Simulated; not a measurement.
# Nb4Ni4La4, a composed functional: a self-consistent calculation at fixed positions

Program: an electronic-structure code (development build), plane waves with its own PAW datasets. The cell is a known structure type with other elements put in, at an estimated volume. It was generated, and needn't be a real material.

## Input

Lengths are in Å, energies in eV and positions fractional. Keys for the starting density, mixing and convergence are left out.

```yaml
crystal:
  lattice:
    - [7.008176, 0.0, 0.0]
    - [0.0, 4.365604, 0.0]
    - [0.0, 0.0, 7.547115]
  atoms:
    - { symbol: Nb, position: [0.3068, 0.25, 0.4128] }
    - { symbol: Nb, position: [0.1932, 0.75, 0.9128] }
    - { symbol: Nb, position: [0.8068, 0.25, 0.0872] }
    - { symbol: Nb, position: [0.6932, 0.75, 0.5872] }
    - { symbol: Ni, position: [0.1985, 0.25, 0.0843] }
    - { symbol: Ni, position: [0.3015, 0.75, 0.5843] }
    - { symbol: Ni, position: [0.6985, 0.25, 0.4157] }
    - { symbol: Ni, position: [0.8015, 0.75, 0.9157] }
    - { symbol: La, position: [0.9894, 0.25, 0.7039] }
    - { symbol: La, position: [0.5106, 0.75, 0.2039] }
    - { symbol: La, position: [0.4894, 0.25, 0.7961] }
    - { symbol: La, position: [0.0106, 0.75, 0.2961] }
kpoints:
  mp_grid: { grid: [3, 4, 3], shift: [0.0, 0.5, 0.0] }
magnetization:
  spin_polarized: false
scf:
  occupations: { method: fermi_dirac }
  lower_state_search: "off"
hamiltonian:
  pseudopotentials: { kind: paw }
  xc: { exchange: { b88: 0.1, slater: 0.9 }, correlation: vwn5 }
basis:
  ecutwfc: 420
```

## Result

- Free energy: -65386.9087 eV per cell, -5448.9091 eV per atom (its zero depends on the PAW datasets)
- Energy extrapolated to zero smearing: -65386.6322 eV per cell
- Valence electrons: 168
- k-points at the start of the run: 8
- Spin: not polarised

Electrons near each atom are the smooth valence density's integral over a sphere (radii in Å: Nb 1.40, Ni 1.38, La 1.40). The spheres may overlap, only waves up to 11 Å⁻¹ are summed, and the values aren't ionic charges.

| Atom | Electrons |
|---|---|
| Nb 1 | 11.48 |
| Nb 2 | 11.48 |
| Nb 3 | 11.48 |
| Nb 4 | 11.48 |
| Ni 5 | 17.92 |
| Ni 6 | 17.92 |
| Ni 7 | 17.92 |
| Ni 8 | 17.92 |
| La 9 | 8.49 |
| La 10 | 8.49 |
| La 11 | 8.49 |
| La 12 | 8.49 |

Long-wave Fourier components of the smooth valence density, as its integral over the cell times exp(-iG·r), in electrons:

| h k l | d, Å | Re | Im |
|---|---|---|---|
| 1 0 1 | 5.136 | 21.4 | 0.00 |
| 1 0 -1 | 5.136 | 21.4 | 0.00 |
| 0 1 1 | 3.779 | -26.2 | 0.00 |
| 0 1 -1 | 3.779 | 26.2 | 0.00 |
| 0 0 2 | 3.774 | 25.8 | 0.00 |
| 2 0 0 | 3.504 | -50.3 | 0.00 |
| 1 1 1 | 3.326 | -23.0 | 0.00 |
| 1 1 -1 | 3.326 | -23.0 | 0.00 |
| 1 -1 1 | 3.326 | 23.0 | 0.00 |
| 1 -1 -1 | 3.326 | 23.0 | 0.00 |
| 1 0 2 | 3.322 | -21.4 | 0.00 |
| 1 0 -2 | 3.322 | 21.4 | 0.00 |
| 2 0 1 | 3.178 | -9.40 | 0.00 |
| 2 0 -1 | 3.178 | 9.40 | 0.00 |

This state isn't known to be the ground state.
